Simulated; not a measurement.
# Br2O2Sc2, r2SCAN: a self-consistent calculation at fixed positions

Program: an electronic-structure code (development build), plane waves with its own PAW datasets. The cell is a known structure type with other elements put in, at an estimated volume, with no exact symmetry. It was generated, and needn't be a real material.

## Input

Lengths are in Å, energies in eV and positions fractional. Keys for the starting density, mixing and convergence are left out.

```yaml
crystal:
  lattice:
    - [3.54501655, 0.00596364, -0.00813816]
    - [0.00664199, 3.92226613, -0.00609911]
    - [-0.01994001, -0.01341844, 8.65362234]
  atoms:
    - { symbol: Br, position: [0.270536, 0.271497, 0.157543] }
    - { symbol: Br, position: [0.733057, 0.736071, 0.83089] }
    - { symbol: O, position: [0.748729, 0.787321, 0.469776] }
    - { symbol: O, position: [0.226698, 0.248669, 0.530351] }
    - { symbol: Sc, position: [0.760537, 0.283661, 0.401498] }
    - { symbol: Sc, position: [0.242211, 0.746006, 0.599987] }
kpoints:
  mp_grid: { grid: [5, 5, 2], shift: [0.0, 0.0, 0.0] }
magnetization:
  spin_polarized: false
scf:
  occupations: { method: cold, width: 0.1227 }
  lower_state_search: "off"
hamiltonian:
  pseudopotentials: { kind: paw }
  xc: r2scan
basis:
  ecutwfc: 500
```

## Result

- Free energy: -11016.8641 eV per cell, -1836.1440 eV per atom (its zero depends on the PAW datasets)
- Energy extrapolated to zero smearing: -11016.8641 eV per cell
- Valence electrons: 48
- k-points at the start of the run: 26
- Spin: not polarised

Electrons near each atom are the smooth valence density's integral over a sphere (radii in Å: Br 1.40, O 0.95, Sc 1.40). The spheres may overlap, only waves up to 11 Å⁻¹ are summed, and the values aren't ionic charges.

| Atom | Electrons |
|---|---|
| Br 1 | 6.11 |
| Br 2 | 6.14 |
| O 3 | 5.83 |
| O 4 | 5.83 |
| Sc 5 | 9.96 |
| Sc 6 | 9.95 |

Long-wave Fourier components of the smooth valence density, as the integral over the cell of the density times exp(-iG·r), in electrons:

| h k l | d, Å | Re | Im |
|---|---|---|---|
| 0 0 1 | 8.653 | -21.1 | 0.30 |
| 0 0 2 | 4.327 | 10.6 | -0.41 |
| 0 1 0 | 3.922 | -1.45 | 0.06 |
| 0 1 -1 | 3.577 | 12.6 | -0.87 |
| 0 1 1 | 3.568 | -13.0 | 0.49 |
| 1 0 0 | 3.545 | 0.62 | 0.06 |
| 1 0 -1 | 3.286 | -5.50 | -0.42 |
| 1 0 1 | 3.275 | 2.13 | -0.16 |
| 0 1 -2 | 2.910 | -2.75 | 0.03 |
| 0 1 2 | 2.901 | 4.38 | -1.08 |
| 0 0 3 | 2.885 | -9.33 | -0.63 |
| 1 0 -2 | 2.748 | 19.4 | -0.07 |
| 1 0 2 | 2.736 | -17.2 | -0.26 |
| 1 1 0 | 2.634 | -1.46 | -0.68 |

This state isn't known to be the ground state.
